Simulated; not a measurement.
# Si4Nb4Ru4, r2SCAN: a self-consistent calculation at fixed positions

Program: an electronic-structure code (development build), plane waves with its own PAW datasets. The cell is a known structure type with other elements put in, then strained and with its atoms displaced. It was generated, and needn't be a real material.

## Input

Lengths are in Å, energies in eV and positions fractional. Keys for the starting density, mixing and convergence are left out.

```yaml
crystal:
  lattice:
    - [6.437039, -0.016697, -0.076105]
    - [-0.009828, 3.829756, -0.001204]
    - [-0.087247, -0.002345, 7.411603]
  atoms:
    - { symbol: Si, position: [0.73195, 0.252287, 0.61275] }
    - { symbol: Si, position: [0.714088, 0.735386, 0.118945] }
    - { symbol: Si, position: [0.291316, 0.213723, 0.880573] }
    - { symbol: Si, position: [0.220326, 0.780125, 0.337064] }
    - { symbol: Nb, position: [0.018494, 0.255562, 0.187163] }
    - { symbol: Nb, position: [0.492917, 0.726521, 0.681211] }
    - { symbol: Nb, position: [0.522297, 0.203902, 0.328808] }
    - { symbol: Nb, position: [0.934109, 0.769393, 0.797322] }
    - { symbol: Ru, position: [0.179847, 0.255842, 0.592881] }
    - { symbol: Ru, position: [0.347979, 0.696021, 0.06562] }
    - { symbol: Ru, position: [0.614112, 0.25043, 0.92262] }
    - { symbol: Ru, position: [0.865624, 0.754726, 0.453274] }
kpoints:
  mp_grid: { grid: [3, 5, 3], shift: [0.5, 0.5, 0.0] }
magnetization:
  spin_polarized: false
scf:
  occupations: { method: fermi_dirac }
  lower_state_search: "off"
hamiltonian:
  pseudopotentials: { kind: paw }
  xc: r2scan
basis:
  ecutwfc: 500
```

## Result

- Free energy: -44378.7043 eV per cell, -3698.2254 eV per atom (its zero depends on the PAW datasets)
- Energy extrapolated to zero smearing: -44378.5732 eV per cell
- Valence electrons: 132
- k-points at the start of the run: 23
- Spin: not polarised

Electrons near each atom are the smooth valence density's integral over a sphere (radii in Å: Si 1.40, Nb 1.40, Ru 1.40). The spheres may overlap, only waves up to 11 Å⁻¹ are summed, and the values aren't ionic charges.

| Atom | Electrons |
|---|---|
| Si 1 | 4.24 |
| Si 2 | 3.86 |
| Si 3 | 4.60 |
| Si 4 | 4.12 |
| Nb 5 | 11.26 |
| Nb 6 | 11.48 |
| Nb 7 | 11.34 |
| Nb 8 | 11.27 |
| Ru 9 | 15.33 |
| Ru 10 | 15.70 |
| Ru 11 | 15.77 |
| Ru 12 | 15.47 |

Long-wave Fourier components of the smooth valence density, as the integral over the cell of the density times exp(-iG·r), in electrons:

| h k l | d, Å | Re | Im |
|---|---|---|---|
| 0 0 1 | 7.410 | -1.77 | 4.87 |
| 1 0 0 | 6.436 | -5.62 | -0.25 |
| 1 0 -1 | 4.917 | -11.7 | 0.41 |
| 1 0 1 | 4.803 | -16.9 | -4.49 |
| 0 1 0 | 3.830 | -1.47 | -0.49 |
| 0 0 2 | 3.705 | 5.22 | -3.99 |
| 0 1 -1 | 3.403 | 1.61 | -0.87 |
| 0 1 1 | 3.401 | -9.03 | -2.21 |
| 1 -1 0 | 3.299 | 6.49 | -0.86 |
| 1 1 0 | 3.284 | -3.19 | 7.71 |
| 1 0 -2 | 3.244 | 19.9 | 3.49 |
| 2 0 0 | 3.218 | 11.5 | 3.37 |
| 1 0 2 | 3.179 | -25.9 | -4.35 |
| 1 -1 -1 | 3.026 | -22.9 | -3.96 |

This state isn't known to be the ground state.
